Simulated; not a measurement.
# CrRb2F6, a composed functional +U: a self-consistent calculation at fixed positions

Program: an electronic-structure code (development build), plane waves with its own PAW datasets. The cell matches entry 1541454 of the Crystallography Open Database, at 1.006 times its volume per atom.

## Input

Lengths are in Å, energies in eV and positions fractional. Keys for the starting density, mixing and convergence are left out.

```yaml
crystal:
  lattice:
    - [0.0, 4.270409, 4.270409]
    - [4.270409, 0.0, 4.270409]
    - [4.270409, 4.270409, 0.0]
  atoms:
    - { symbol: Cr, position: [0.0, 0.0, 0.0] }
    - { symbol: Rb, position: [0.25, 0.25, 0.25] }
    - { symbol: Rb, position: [0.75, 0.75, 0.75] }
    - { symbol: F, position: [0.798, 0.202, 0.202] }
    - { symbol: F, position: [0.202, 0.798, 0.202] }
    - { symbol: F, position: [0.202, 0.798, 0.798] }
    - { symbol: F, position: [0.798, 0.202, 0.798] }
    - { symbol: F, position: [0.202, 0.202, 0.798] }
    - { symbol: F, position: [0.798, 0.798, 0.202] }
kpoints:
  mp_grid: { grid: [4, 4, 4], shift: [0.0, 0.0, 0.0] }
magnetization:
  spin_polarized: false
scf:
  occupations: { method: gaussian, width: 0.0378 }
  lower_state_search: "off"
hamiltonian:
  pseudopotentials: { kind: paw }
  xc: { exchange: { rpbe: 0.82, slater: 0.18 }, correlation: pbesol }
  hubbard:
    projectors: all-electron-ortho-atomic
    sites: [{ species: Cr, l: d, u_eff: 3.03 }]
basis:
  ecutwfc: 420
```

## Result

- Free energy: -14726.9318 eV per cell, -1636.3258 eV per atom (its zero depends on the PAW datasets)
- Energy extrapolated to zero smearing: -14726.9154 eV per cell
- Valence electrons: 74
- k-points at the start of the run: 8
- Spin: not polarised

Electrons near each atom are the smooth valence density's integral over a sphere (radii in Å: Cr 1.40, Rb 1.40, F 0.96). The spheres may overlap, only waves up to 11 Å⁻¹ are summed, and the values aren't ionic charges.

| Atom | Electrons |
|---|---|
| Cr 1 | 17.28 |
| Rb 2 | 7.46 |
| Rb 3 | 7.46 |
| F 4 | 6.78 |
| F 5 | 6.78 |
| F 6 | 6.78 |
| F 7 | 6.78 |
| F 8 | 6.78 |
| F 9 | 6.78 |

Eigenvalues of the Hubbard occupation matrices (for one spin):

- Cr 1 3d: 0.31 0.31 0.48 0.48 0.48

Long-wave Fourier components of the smooth valence density, as its integral over the cell times exp(-iG·r), in electrons:

| h k l | d, Å | Re | Im |
|---|---|---|---|
| 0 0 1 | 4.931 | 23.0 | 0.00 |
| 0 1 0 | 4.931 | 23.0 | 0.00 |
| 1 0 0 | 4.931 | 23.0 | 0.00 |
| 1 1 1 | 4.931 | 23.0 | 0.00 |
| 0 1 1 | 4.270 | 14.0 | 0.00 |
| 1 0 1 | 4.270 | 14.0 | 0.00 |
| 1 1 0 | 4.270 | 14.0 | 0.00 |
| 0 1 -1 | 3.020 | 10.5 | 0.00 |
| 1 0 -1 | 3.020 | 10.5 | 0.00 |
| 1 1 2 | 3.020 | 10.5 | 0.00 |
| 1 2 1 | 3.020 | 10.5 | 0.00 |
| 1 -1 0 | 3.020 | 10.5 | 0.00 |
| 2 1 1 | 3.020 | 10.5 | 0.00 |
| 0 1 2 | 2.575 | 6.31 | 0.00 |

A later search on this cell and these settings reached a state 34 meV per atom lower, so the state above isn't the ground state.
